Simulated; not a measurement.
# S8Pd2P2Na2, r2SCAN: a self-consistent calculation at fixed positions

Program: an electronic-structure code (development build), plane waves with its own PAW datasets. The cell is a crystal's, with a point defect. It was generated, and needn't be a real material.

## Input

Lengths are in Å, energies in eV and positions fractional. Keys for the starting density, mixing and convergence are left out.

```yaml
crystal:
  lattice:
    - [-0.039726, 7.460429, -0.235115]
    - [7.325227, -0.039726, -0.164317]
    - [3.780264, 3.907114, -6.344829]
  atoms:
    - { symbol: S, position: [0.306533, 0.500104, 0.707188] }
    - { symbol: S, position: [0.49521, 0.017963, 0.70315] }
    - { symbol: S, position: [0.981125, 0.801881, 0.723655] }
    - { symbol: S, position: [0.783345, 0.324082, 0.721128] }
    - { symbol: S, position: [0.201998, 0.706648, 0.300194] }
    - { symbol: S, position: [0.011077, 0.199839, 0.27206] }
    - { symbol: Pd, position: [0.507181, 0.013098, 0.28558] }
    - { symbol: S, position: [0.691438, 0.528585, 0.279396] }
    - { symbol: Pd, position: [0.004365, 0.49408, 0.981886] }
    - { symbol: S, position: [0.478414, 0.03081, 0.016024] }
    - { symbol: P, position: [0.250371, 0.757874, 0.495428] }
    - { symbol: P, position: [0.746591, 0.286803, 0.488701] }
    - { symbol: Na, position: [0.236432, 0.285321, 0.494786] }
    - { symbol: Na, position: [0.731771, 0.773587, 0.48916] }
kpoints:
  mp_grid: { grid: [3, 3, 3], shift: [0.0, 0.0, 0.5] }
magnetization:
  spin_polarized: false
scf:
  occupations: { method: fermi_dirac }
  lower_state_search: "off"
hamiltonian:
  pseudopotentials: { kind: paw }
  xc: r2scan
basis:
  ecutwfc: 500
```

## Result

- Free energy: -25717.9247 eV per cell, -1836.9946 eV per atom (its zero depends on the PAW datasets)
- Energy extrapolated to zero smearing: -25717.9135 eV per cell
- Valence electrons: 112
- k-points at the start of the run: 14
- Spin: not polarised

Electrons near each atom are the smooth valence density's integral over a sphere (radii in Å: S 1.32, Pd 1.40, P 1.39, Na 1.40). The spheres may overlap, only waves up to 11 Å⁻¹ are summed, and the values aren't ionic charges.

| Atom | Electrons |
|---|---|
| S 1 | 5.45 |
| S 2 | 5.46 |
| S 3 | 5.36 |
| S 4 | 5.32 |
| S 5 | 5.52 |
| S 6 | 5.27 |
| Pd 7 | 17.64 |
| S 8 | 5.41 |
| Pd 9 | 17.38 |
| S 10 | 5.35 |
| P 11 | 6.00 |
| P 12 | 5.22 |
| Na 13 | 8.19 |
| Na 14 | 8.21 |

Long-wave Fourier components of the smooth valence density, as the integral over the cell of the density times exp(-iG·r), in electrons:

| h k l | d, Å | Re | Im |
|---|---|---|---|
| 1 0 1 | 6.555 | 15.2 | 12.8 |
| 0 1 1 | 6.414 | -12.5 | -16.4 |
| 1 0 0 | 6.193 | -1.29 | -0.34 |
| 0 1 0 | 6.163 | -1.75 | -1.89 |
| 0 0 1 | 6.131 | -14.0 | -10.6 |
| 1 -1 0 | 5.255 | -32.6 | 0.93 |
| 1 1 1 | 5.187 | -19.5 | 8.48 |
| 1 1 2 | 4.119 | -17.0 | -6.78 |
| 1 -1 1 | 4.015 | -20.2 | 4.43 |
| 1 -1 -1 | 3.965 | -22.2 | -11.2 |
| 1 1 0 | 3.818 | -34.5 | 2.13 |
| 2 0 1 | 3.724 | 22.8 | -4.64 |
| 1 0 2 | 3.684 | 17.9 | -2.13 |
| 0 2 1 | 3.660 | 19.9 | -12.2 |

This state isn't known to be the ground state.
